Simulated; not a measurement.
# Sc2O8P2, r2SCAN: a self-consistent calculation at fixed positions

Program: an electronic-structure code (development build), plane waves with its own PAW datasets. The cell is a crystal's, with a point defect. It was generated, and needn't be a real material.

## Input

Lengths are in Å, energies in eV and positions fractional. Keys for the starting density, mixing and convergence are left out.

```yaml
crystal:
  lattice:
    - [-3.21986, 3.338322, 2.984758]
    - [3.274247, -3.277668, 2.977644]
    - [3.196083, 3.253892, -2.915903]
  atoms:
    - { symbol: Sc, position: [0.861611, 0.120127, 0.745748] }
    - { symbol: Sc, position: [0.140369, 0.883068, 0.259907] }
    - { symbol: O, position: [0.625817, 0.381169, 0.258815] }
    - { symbol: P, position: [0.38173, 0.632844, 0.750873] }
    - { symbol: O, position: [0.636739, 0.195241, 0.430536] }
    - { symbol: P, position: [0.198279, 0.259968, 0.573058] }
    - { symbol: O, position: [0.267679, 0.189487, 0.070449] }
    - { symbol: O, position: [0.212461, 0.648003, 0.922723] }
    - { symbol: O, position: [0.363802, 0.799762, 0.56743] }
    - { symbol: O, position: [0.793588, 0.36485, 0.062425] }
    - { symbol: O, position: [0.732699, 0.791236, 0.929664] }
    - { symbol: O, position: [0.782269, 0.715647, 0.417744] }
kpoints:
  mp_grid: { grid: [4, 4, 4], shift: [0.5, 0.0, 0.0] }
magnetization:
  spin_polarized: false
scf:
  occupations: { method: gaussian, width: 0.0146 }
  lower_state_search: "off"
hamiltonian:
  pseudopotentials: { kind: paw }
  xc: r2scan
basis:
  ecutwfc: 500
```

## Result

- Free energy: -10335.9382 eV per cell, -861.3282 eV per atom (its zero depends on the PAW datasets)
- Energy extrapolated to zero smearing: -10335.9379 eV per cell
- Valence electrons: 80
- k-points at the start of the run: 32
- Spin: not polarised

Electrons near each atom are the smooth valence density's integral over a sphere (radii in Å: Sc 1.40, O 0.95, P 1.39). The spheres may overlap, only waves up to 11 Å⁻¹ are summed, and the values aren't ionic charges.

| Atom | Electrons |
|---|---|
| Sc 1 | 10.03 |
| Sc 2 | 10.17 |
| O 3 | 5.55 |
| P 4 | 9.39 |
| O 5 | 5.61 |
| P 6 | 5.83 |
| O 7 | 5.56 |
| O 8 | 5.97 |
| O 9 | 5.95 |
| O 10 | 5.60 |
| O 11 | 5.88 |
| O 12 | 5.66 |

Long-wave Fourier components of the smooth valence density, as the integral over the cell of the density times exp(-iG·r), in electrons:

| h k l | d, Å | Re | Im |
|---|---|---|---|
| 1 -1 0 | 4.635 | -2.66 | -3.39 |
| 0 0 1 | 4.600 | 1.00 | -2.59 |
| 1 0 0 | 4.467 | 1.55 | 3.40 |
| 0 1 0 | 4.425 | 5.13 | 1.30 |
| 0 1 -1 | 4.376 | -2.86 | -2.79 |
| 1 0 -1 | 4.343 | 5.49 | -2.79 |
| 1 -1 1 | 3.296 | -23.2 | -1.10 |
| 1 -1 -1 | 3.235 | 27.6 | 2.11 |
| 1 1 -1 | 2.980 | -0.33 | 0.27 |
| 1 0 1 | 2.656 | 4.29 | -0.34 |
| 2 -1 0 | 2.651 | 2.03 | 4.19 |
| 0 1 1 | 2.631 | -6.33 | -0.34 |
| 1 -2 1 | 2.630 | 4.96 | 0.58 |
| 1 -2 0 | 2.625 | 5.26 | -0.55 |

This state isn't known to be the ground state.
